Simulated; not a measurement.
# Fe2C2O6, r2SCAN: a self-consistent calculation at fixed positions

Program: an electronic-structure code (development build), plane waves with its own PAW datasets. The cell is a known structure type with other elements put in, at an estimated volume. It was generated, and needn't be a real material.

## Input

Lengths are in Å, energies in eV and positions fractional. Keys for the starting density, mixing and convergence are left out.

```yaml
crystal:
  lattice:
    - [4.666268, 0.0, 0.0]
    - [-2.333134, 4.041106, 0.0]
    - [-2.333134, 1.347035, 5.100191]
  atoms:
    - { symbol: Fe, position: [0.0, 0.0, 0.0] }
    - { symbol: Fe, position: [0.5, 0.5, 0.5] }
    - { symbol: C, position: [0.25, 0.75, 0.75] }
    - { symbol: C, position: [0.75, 0.25, 0.25] }
    - { symbol: O, position: [0.5192, 0.75, 0.75] }
    - { symbol: O, position: [0.25, 0.0192, 0.75] }
    - { symbol: O, position: [0.9808, 0.4808, 0.75] }
    - { symbol: O, position: [0.4808, 0.25, 0.25] }
    - { symbol: O, position: [0.75, 0.9808, 0.25] }
    - { symbol: O, position: [0.0192, 0.5192, 0.25] }
kpoints:
  mp_grid: { grid: [5, 5, 4], shift: [0.0, 0.0, 0.5] }
magnetization:
  spin_polarized: false
scf:
  occupations: { method: fermi_dirac }
  lower_state_search: "off"
hamiltonian:
  pseudopotentials: { kind: paw }
  xc: r2scan
basis:
  ecutwfc: 500
```

## Result

- Free energy: -12882.0037 eV per cell, -1288.2004 eV per atom (its zero depends on the PAW datasets)
- Energy extrapolated to zero smearing: -12882.0033 eV per cell
- Valence electrons: 76
- k-points at the start of the run: 30
- Spin: not polarised

Electrons near each atom are the smooth valence density's integral over a sphere (radii in Å: Fe 1.40, C 1.06, O 0.95). The spheres may overlap, only waves up to 11 Å⁻¹ are summed, and the values aren't ionic charges.

| Atom | Electrons |
|---|---|
| Fe 1 | 15.37 |
| Fe 2 | 15.37 |
| C 3 | 6.31 |
| C 4 | 6.31 |
| O 5 | 6.03 |
| O 6 | 6.03 |
| O 7 | 6.03 |
| O 8 | 6.03 |
| O 9 | 6.03 |
| O 10 | 6.03 |

Long-wave Fourier components of the smooth valence density, as its integral over the cell times exp(-iG·r), in electrons:

| h k l | d, Å | Re | Im |
|---|---|---|---|
| 1 0 -1 | 3.573 | 12.6 | 0.00 |
| 1 -1 0 | 3.573 | 12.6 | 0.00 |
| 0 1 1 | 3.573 | 12.6 | 0.00 |
| 0 1 -1 | 2.778 | 31.7 | 0.00 |
| 1 0 1 | 2.778 | 31.7 | 0.00 |
| 1 -1 -2 | 2.778 | 31.7 | 0.00 |
| 0 0 2 | 2.550 | -6.46 | 0.00 |
| 1 1 0 | 2.333 | 13.3 | 0.00 |
| 1 -2 -1 | 2.333 | 13.3 | 0.00 |
| 2 -1 -1 | 2.333 | 13.3 | 0.00 |
| 1 1 1 | 2.122 | 14.5 | 0.00 |
| 1 1 -1 | 2.122 | -14.5 | 0.00 |
| 1 -2 0 | 2.122 | 14.5 | 0.00 |
| 1 -2 -2 | 2.122 | -14.5 | 0.00 |

This state isn't known to be the ground state.
